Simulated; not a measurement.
# Cd4Pr3, r2SCAN: a self-consistent calculation at fixed positions

Program: an electronic-structure code (development build), plane waves with its own PAW datasets. The cell is a crystal's, with a point defect. It was generated, and needn't be a real material.

## Input

Lengths are in Å, energies in eV and positions fractional. Keys for the starting density, mixing and convergence are left out.

```yaml
crystal:
  lattice:
    - [3.786437, 3.887669, -3.864904]
    - [-3.746846, 3.8863, 3.903126]
    - [3.806854, 0.038906, 3.924228]
  atoms:
    - { symbol: Cd, position: [0.006052, 0.989637, 0.009217] }
    - { symbol: Cd, position: [0.50466, 0.514622, 0.971716] }
    - { symbol: Cd, position: [0.765734, 0.239585, 0.472785] }
    - { symbol: Cd, position: [0.255891, 0.764183, 0.5037] }
    - { symbol: Pr, position: [0.73922, 0.733828, 0.504] }
    - { symbol: Pr, position: [0.483447, 0.984587, 0.005176] }
    - { symbol: Pr, position: [0.979642, 0.469807, 0.020798] }
kpoints:
  mp_grid: { grid: [3, 3, 4], shift: [0.0, 0.0, 0.5] }
magnetization:
  spin_polarized: false
scf:
  occupations: { method: fermi_dirac }
  lower_state_search: standard
hamiltonian:
  pseudopotentials: { kind: paw }
  xc: r2scan
basis:
  ecutwfc: 500
```

## Result

- Free energy: -53914.9168 eV per cell, -7702.1310 eV per atom (its zero depends on the PAW datasets)
- Energy extrapolated to zero smearing: -53914.4028 eV per cell
- Valence electrons: 119
- k-points at the start of the run: 18
- Spin: not polarised

Electrons near each atom are the smooth valence density's integral over a sphere (radii in Å: Cd 1.40, Pr 1.40). The spheres may overlap, only waves up to 11 Å⁻¹ are summed, and the values aren't ionic charges.

| Atom | Electrons |
|---|---|
| Cd 1 | 18.75 |
| Cd 2 | 18.78 |
| Cd 3 | 18.77 |
| Cd 4 | 18.74 |
| Pr 5 | 10.36 |
| Pr 6 | 10.35 |
| Pr 7 | 10.36 |

Long-wave Fourier components of the smooth valence density, as its integral over the cell times exp(-iG·r), in electrons:

| h k l | d, Å | Re | Im |
|---|---|---|---|
| 1 0 0 | 6.314 | 0.37 | 10.3 |
| 0 1 0 | 6.311 | 1.92 | 12.1 |
| 0 0 1 | 5.464 | 9.51 | -1.83 |
| 1 -1 0 | 5.408 | -9.47 | 1.45 |
| 0 1 1 | 4.192 | -4.92 | -9.50 |
| 1 0 -1 | 4.145 | -3.18 | -2.69 |
| 1 0 1 | 4.119 | 2.59 | -12.3 |
| 0 1 -1 | 4.072 | 2.43 | -2.98 |
| 1 -1 -1 | 3.904 | 38.9 | -7.26 |
| 1 1 0 | 3.887 | 40.3 | -9.11 |
| 1 -1 1 | 3.786 | 39.1 | 3.80 |
| 2 -1 0 | 3.271 | -4.27 | 4.30 |
| 1 -2 0 | 3.270 | -6.23 | -11.3 |
| 1 1 1 | 3.189 | -5.41 | -0.77 |

This state isn't known to be the ground state.
